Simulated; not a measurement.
# SeMg, PBE: a self-consistent calculation at fixed positions

Program: an electronic-structure code (development build), plane waves with its own PAW datasets. The cell is a known structure type with other elements put in, at an estimated volume. It was generated, and needn't be a real material.

## Input

Lengths are in Å, energies in eV and positions fractional. Keys for the starting density, mixing and convergence are left out.

```yaml
crystal:
  lattice:
    - [0.0, 2.707165, 2.707165]
    - [2.707165, 0.0, 2.707165]
    - [2.707165, 2.707165, 0.0]
  atoms:
    - { symbol: Se, position: [0.5, 0.5, 0.5] }
    - { symbol: Mg, position: [0.0, 0.0, 0.0] }
kpoints:
  mp_grid: { grid: [6, 6, 6], shift: [0.0, 0.0, 0.0] }
magnetization:
  spin_polarized: false
scf:
  occupations: { method: fermi_dirac, width: 0.0308 }
  lower_state_search: "off"
hamiltonian:
  pseudopotentials: { kind: paw }
  xc: pbe
basis:
  ecutwfc: 420
```

## Result

- Free energy: -7395.3365 eV per cell, -3697.6682 eV per atom (its zero depends on the PAW datasets)
- Energy extrapolated to zero smearing: -7395.3365 eV per cell
- Valence electrons: 26
- k-points at the start of the run: 16
- Spin: not polarised

Electrons near each atom are the smooth valence density's integral over a sphere (radii in Å: Se 1.40, Mg 1.40). The spheres may overlap, only waves up to 11 Å⁻¹ are summed, and the values aren't ionic charges.

| Atom | Electrons |
|---|---|
| Se 1 | 15.23 |
| Mg 2 | 8.98 |

Long-wave Fourier components of the smooth valence density, as its integral over the cell times exp(-iG·r), in electrons:

| h k l | d, Å | Re | Im |
|---|---|---|---|
| 0 0 1 | 3.126 | -4.08 | 0.00 |
| 0 1 0 | 3.126 | -4.08 | 0.00 |
| 1 0 0 | 3.126 | -4.08 | 0.00 |
| 1 1 1 | 3.126 | -4.08 | 0.00 |
| 0 1 1 | 2.707 | 16.9 | 0.00 |
| 1 0 1 | 2.707 | 16.9 | 0.00 |
| 1 1 0 | 2.707 | 16.9 | 0.00 |
| 0 1 -1 | 1.914 | 13.0 | 0.00 |
| 1 0 -1 | 1.914 | 13.0 | 0.00 |
| 1 1 2 | 1.914 | 13.0 | 0.00 |
| 1 -1 0 | 1.914 | 13.0 | 0.00 |
| 1 2 1 | 1.914 | 13.0 | 0.00 |
| 2 1 1 | 1.914 | 13.0 | 0.00 |
| 0 1 2 | 1.633 | -1.21 | 0.00 |

This state isn't known to be the ground state.
